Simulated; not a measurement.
# Sb4S4As4, a composed functional: a self-consistent calculation at fixed positions

Program: an electronic-structure code (development build), plane waves with its own PAW datasets. The cell is a known structure type with other elements put in, at an estimated volume, with no exact symmetry. It was generated, and needn't be a real material.

## Input

Lengths are in Å, energies in eV and positions fractional. Keys for the starting density, mixing and convergence are left out.

```yaml
crystal:
  lattice:
    - [7.44123937, -0.07757689, -0.08172176]
    - [-0.09382737, 8.92362928, -0.11722839]
    - [-0.04086088, -0.04846295, 3.69202942]
  atoms:
    - { symbol: Sb, position: [0.134836, 0.139005, 0.297338] }
    - { symbol: Sb, position: [0.858585, 0.866404, 0.721594] }
    - { symbol: Sb, position: [0.647672, 0.371615, 0.223563] }
    - { symbol: Sb, position: [0.352112, 0.648285, 0.779588] }
    - { symbol: S, position: [0.789703, 0.028517, 0.26648] }
    - { symbol: S, position: [0.20247, 0.959444, 0.75267] }
    - { symbol: S, position: [0.29831, 0.450992, 0.222172] }
    - { symbol: S, position: [0.708685, 0.531091, 0.745679] }
    - { symbol: As, position: [0.468597, 0.824483, 0.254038] }
    - { symbol: As, position: [0.515043, 0.175751, 0.748974] }
    - { symbol: As, position: [0.97402, 0.679122, 0.248989] }
    - { symbol: As, position: [0.009172, 0.319085, 0.723539] }
kpoints:
  mp_grid: { grid: [3, 2, 5], shift: [0.0, 0.5, 0.5] }
magnetization:
  spin_polarized: false
scf:
  occupations: { method: cold, width: 0.081 }
  lower_state_search: "off"
hamiltonian:
  pseudopotentials: { kind: paw }
  xc: { exchange: { pbe: 0.37, slater: 0.63 }, correlation: lyp }
basis:
  ecutwfc: 420
```

## Result

- Free energy: -48006.2662 eV per cell, -4000.5222 eV per atom (its zero depends on the PAW datasets)
- Energy extrapolated to zero smearing: -48006.2656 eV per cell
- Valence electrons: 144
- k-points at the start of the run: 15
- Spin: not polarised

Electrons near each atom are the smooth valence density's integral over a sphere (radii in Å: Sb 1.40, S 1.32, As 1.40). The spheres may overlap, only waves up to 11 Å⁻¹ are summed, and the values aren't ionic charges.

| Atom | Electrons |
|---|---|
| Sb 1 | 13.26 |
| Sb 2 | 13.33 |
| Sb 3 | 13.29 |
| Sb 4 | 13.21 |
| S 5 | 5.44 |
| S 6 | 5.38 |
| S 7 | 5.30 |
| S 8 | 5.47 |
| As 9 | 14.01 |
| As 10 | 13.86 |
| As 11 | 13.93 |
| As 12 | 13.97 |

Long-wave Fourier components of the smooth valence density, as its integral over the cell times exp(-iG·r), in electrons:

| h k l | d, Å | Re | Im |
|---|---|---|---|
| 0 1 0 | 8.920 | 1.09 | 0.54 |
| 1 0 0 | 7.439 | 1.32 | 0.52 |
| 1 -1 0 | 5.774 | 1.11 | -1.00 |
| 1 1 0 | 5.654 | 3.75 | -2.47 |
| 0 2 0 | 4.460 | -22.7 | 1.79 |
| 1 -2 0 | 3.862 | 20.6 | 3.72 |
| 1 2 0 | 3.789 | -22.1 | 2.60 |
| 2 0 0 | 3.719 | 22.7 | 4.38 |
| 0 0 1 | 3.690 | -3.20 | 0.14 |
| 2 -1 0 | 3.459 | 39.0 | 2.46 |
| 0 1 -1 | 3.443 | -12.3 | 1.25 |
| 2 1 0 | 3.407 | -35.2 | -1.15 |
| 0 1 1 | 3.378 | 1.85 | 3.87 |
| 1 0 -1 | 3.336 | -6.69 | -0.16 |

This state isn't known to be the ground state.
